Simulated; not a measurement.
# Nb2Cr2F12Pd, a composed functional: a self-consistent calculation at fixed positions

Program: an electronic-structure code (development build), plane waves with its own PAW datasets. The cell is a crystal's, with a point defect. It was generated, and needn't be a real material.

## Input

Lengths are in Å, energies in eV and positions fractional. Keys for the starting density, mixing and convergence are left out.

```yaml
crystal:
  lattice:
    - [-3.011832, 8.761212, 4.341043]
    - [5.66009, -0.101402, -0.03891]
    - [2.809028, 2.954544, -4.541092]
  atoms:
    - { symbol: Nb, position: [0.003692, 0.99686, 0.004233] }
    - { symbol: Nb, position: [0.500075, 0.999604, 0.499824] }
    - { symbol: Cr, position: [0.25219, 0.503534, 0.248582] }
    - { symbol: Cr, position: [0.748147, 0.502141, 0.747019] }
    - { symbol: F, position: [0.121106, 0.24982, 0.120595] }
    - { symbol: F, position: [0.623035, 0.246405, 0.614639] }
    - { symbol: F, position: [0.123444, 0.754354, 0.123866] }
    - { symbol: F, position: [0.626869, 0.762467, 0.621139] }
    - { symbol: F, position: [0.377136, 0.755963, 0.378457] }
    - { symbol: F, position: [0.875955, 0.752923, 0.878866] }
    - { symbol: F, position: [0.376525, 0.244267, 0.381519] }
    - { symbol: F, position: [0.87353, 0.245276, 0.876451] }
    - { symbol: F, position: [0.112738, 0.217867, 0.673175] }
    - { symbol: F, position: [0.605453, 0.211232, 0.178687] }
    - { symbol: F, position: [0.389769, 0.787956, 0.820917] }
    - { symbol: F, position: [0.890311, 0.781961, 0.326285] }
    - { symbol: Pd, position: [0.162636, 0.671306, 0.613116] }
kpoints:
  mp_grid: { grid: [2, 4, 4], shift: [0.0, 0.5, 0.5] }
magnetization:
  spin_polarized: false
scf:
  occupations: { method: fermi_dirac }
  lower_state_search: "off"
hamiltonian:
  pseudopotentials: { kind: paw }
  xc: { exchange: { pbe: 0.39, slater: 0.61 }, correlation: lda }
basis:
  ecutwfc: 420
```

## Result

- Free energy: -32267.7827 eV per cell, -1898.1049 eV per atom (its zero depends on the PAW datasets)
- Energy extrapolated to zero smearing: -32267.4171 eV per cell
- Valence electrons: 156
- k-points at the start of the run: 16
- Spin: not polarised

Electrons near each atom are the smooth valence density's integral over a sphere (radii in Å: Nb 1.40, Cr 1.40, F 0.96, Pd 1.40). The spheres may overlap, only waves up to 11 Å⁻¹ are summed, and the values aren't ionic charges.

| Atom | Electrons |
|---|---|
| Nb 1 | 11.78 |
| Nb 2 | 11.97 |
| Cr 3 | 13.06 |
| Cr 4 | 13.01 |
| F 5 | 6.74 |
| F 6 | 6.74 |
| F 7 | 6.71 |
| F 8 | 6.70 |
| F 9 | 6.75 |
| F 10 | 6.72 |
| F 11 | 6.70 |
| F 12 | 6.68 |
| F 13 | 6.71 |
| F 14 | 6.72 |
| F 15 | 6.71 |
| F 16 | 6.70 |
| Pd 17 | 17.03 |

Long-wave Fourier components of the smooth valence density, as its integral over the cell times exp(-iG·r), in electrons:

| h k l | d, Å | Re | Im |
|---|---|---|---|
| 1 0 0 | 9.642 | 8.50 | -14.9 |
| 0 0 1 | 5.386 | -12.7 | 9.75 |
| 1 0 1 | 4.976 | 5.83 | 14.3 |
| 1 -1 0 | 4.966 | -15.6 | -1.29 |
| 0 1 1 | 4.872 | -3.39 | -14.4 |
| 2 0 0 | 4.821 | -5.40 | -13.7 |
| 1 -1 -1 | 4.812 | 13.3 | 10.2 |
| 0 1 0 | 4.749 | -4.12 | 13.8 |
| 1 0 -1 | 4.469 | 53.8 | 4.08 |
| 2 -1 0 | 4.142 | 55.6 | 11.8 |
| 1 1 1 | 3.997 | 49.7 | -5.36 |
| 2 -1 -1 | 3.899 | 12.9 | -3.23 |
| 2 0 1 | 3.840 | 13.1 | 3.77 |
| 1 1 0 | 3.790 | 6.15 | 12.2 |

This state isn't known to be the ground state.
